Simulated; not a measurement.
# Ce2Pt4, r2SCAN: a self-consistent calculation at fixed positions

Program: an electronic-structure code (development build), plane waves with its own PAW datasets. The cell is a known structure type with other elements put in, at an estimated volume. It was generated, and needn't be a real material.

## Input

Lengths are in Å, energies in eV and positions fractional. Keys for the starting density, mixing and convergence are left out.

```yaml
crystal:
  lattice:
    - [0.0, 3.824949, 3.824949]
    - [3.824949, 0.0, 3.824949]
    - [3.824949, 3.824949, 0.0]
  atoms:
    - { symbol: Ce, position: [0.0, 0.0, 0.0] }
    - { symbol: Ce, position: [0.25, 0.25, 0.25] }
    - { symbol: Pt, position: [0.625, 0.625, 0.625] }
    - { symbol: Pt, position: [0.125, 0.625, 0.625] }
    - { symbol: Pt, position: [0.625, 0.625, 0.125] }
    - { symbol: Pt, position: [0.625, 0.125, 0.625] }
kpoints:
  mp_grid: { grid: [4, 4, 4], shift: [0.0, 0.0, 0.0] }
magnetization:
  spin_polarized: false
scf:
  occupations: { method: fermi_dirac }
  lower_state_search: standard
hamiltonian:
  pseudopotentials: { kind: paw }
  xc: r2scan
basis:
  ecutwfc: 500
```

## Result

- Free energy: -63332.9723 eV per cell, -10555.4954 eV per atom (its zero depends on the PAW datasets)
- Energy extrapolated to zero smearing: -63332.7785 eV per cell
- Valence electrons: 96
- k-points at the start of the run: 8
- Spin: not polarised

Electrons near each atom are the smooth valence density's integral over a sphere (radii in Å: Ce 1.40, Pt 1.40). The spheres may overlap, only waves up to 11 Å⁻¹ are summed, and the values aren't ionic charges.

| Atom | Electrons |
|---|---|
| Ce 1 | 9.40 |
| Ce 2 | 9.40 |
| Pt 3 | 17.19 |
| Pt 4 | 17.19 |
| Pt 5 | 17.19 |
| Pt 6 | 17.19 |

Long-wave Fourier components of the smooth valence density, as its integral over the cell times exp(-iG·r), in electrons:

| h k l | d, Å | Re | Im |
|---|---|---|---|
| 0 0 1 | 4.417 | -12.6 | 12.6 |
| 0 1 0 | 4.417 | -12.6 | 12.6 |
| 1 0 0 | 4.417 | -12.6 | 12.6 |
| 1 1 1 | 4.417 | -12.6 | -12.6 |
| 0 1 -1 | 2.705 | 7.27 | 0.00 |
| 1 0 -1 | 2.705 | 7.27 | 0.00 |
| 1 1 2 | 2.705 | 7.27 | 0.00 |
| 1 2 1 | 2.705 | 7.27 | 0.00 |
| 1 -1 0 | 2.705 | 7.27 | 0.00 |
| 2 1 1 | 2.705 | 7.27 | 0.00 |
| 0 1 2 | 2.307 | 13.9 | 13.9 |
| 0 2 1 | 2.307 | 13.9 | 13.9 |
| 1 0 2 | 2.307 | 13.9 | 13.9 |
| 1 2 2 | 2.307 | 13.9 | -13.9 |

This state isn't known to be the ground state.
